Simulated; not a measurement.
# Sm2Se6Zn2, PBE: a self-consistent calculation at fixed positions

Program: an electronic-structure code (development build), plane waves with its own PAW datasets. The cell is a known structure type with other elements put in, at an estimated volume. It was generated, and needn't be a real material.

## Input

Lengths are in Å, energies in eV and positions fractional. Keys for the starting density, mixing and convergence are left out.

```yaml
crystal:
  lattice:
    - [3.949916, 0.0, 0.0]
    - [1.974958, -6.366973, 0.0]
    - [0.0, 0.0, -9.658894]
  atoms:
    - { symbol: Sm, position: [0.74759, 0.50482, 0.75] }
    - { symbol: Sm, position: [0.25241, 0.49518, 0.25] }
    - { symbol: Se, position: [0.0831, 0.8338, 0.75] }
    - { symbol: Se, position: [0.9169, 0.1662, 0.25] }
    - { symbol: Zn, position: [0.0, 0.0, 0.0] }
    - { symbol: Zn, position: [0.0, 0.0, 0.5] }
    - { symbol: Se, position: [0.35719, 0.28562, 0.9393] }
    - { symbol: Se, position: [0.64281, 0.71438, 0.4393] }
    - { symbol: Se, position: [0.64281, 0.71438, 0.0607] }
    - { symbol: Se, position: [0.35719, 0.28562, 0.5607] }
kpoints:
  mp_grid: { grid: [5, 3, 2], shift: [0.5, 0.5, 0.5] }
magnetization:
  spin_polarized: false
scf:
  occupations: { method: cold, width: 0.1754 }
  lower_state_search: "off"
hamiltonian:
  pseudopotentials: { kind: paw }
  xc: pbe
basis:
  ecutwfc: 420
```

## Result

- Free energy: -55941.9974 eV per cell, -5594.1997 eV per atom (its zero depends on the PAW datasets)
- Energy extrapolated to zero smearing: -55941.8627 eV per cell
- Valence electrons: 152
- k-points at the start of the run: 8
- Spin: not polarised

Electrons near each atom are the smooth valence density's integral over a sphere (radii in Å: Sm 1.40, Se 1.40, Zn 1.40). The spheres may overlap, only waves up to 11 Å⁻¹ are summed, and the values aren't ionic charges.

| Atom | Electrons |
|---|---|
| Sm 1 | 13.61 |
| Sm 2 | 13.61 |
| Se 3 | 15.01 |
| Se 4 | 15.01 |
| Zn 5 | 11.01 |
| Zn 6 | 11.01 |
| Se 7 | 14.93 |
| Se 8 | 14.93 |
| Se 9 | 14.93 |
| Se 10 | 14.93 |

Long-wave Fourier components of the smooth valence density, as its integral over the cell times exp(-iG·r), in electrons:

| h k l | d, Å | Re | Im |
|---|---|---|---|
| 0 1 0 | 6.367 | -3.53 | 0.00 |
| 0 1 1 | 5.316 | -4.71 | 0.00 |
| 0 1 -1 | 5.316 | 4.71 | 0.00 |
| 0 0 2 | 4.829 | 8.26 | 0.00 |
| 0 1 2 | 3.848 | 19.3 | 0.00 |
| 0 1 -2 | 3.848 | 19.3 | 0.00 |
| 1 0 0 | 3.773 | 8.82 | 0.00 |
| 1 1 0 | 3.773 | 8.82 | 0.00 |
| 1 0 1 | 3.514 | 6.17 | 0.00 |
| 1 0 -1 | 3.514 | -6.17 | 0.00 |
| 1 1 1 | 3.514 | -6.17 | 0.00 |
| 1 1 -1 | 3.514 | 6.17 | 0.00 |
| 0 2 0 | 3.183 | -16.4 | 0.00 |
| 0 2 1 | 3.023 | -25.0 | 0.00 |

This state isn't known to be the ground state.
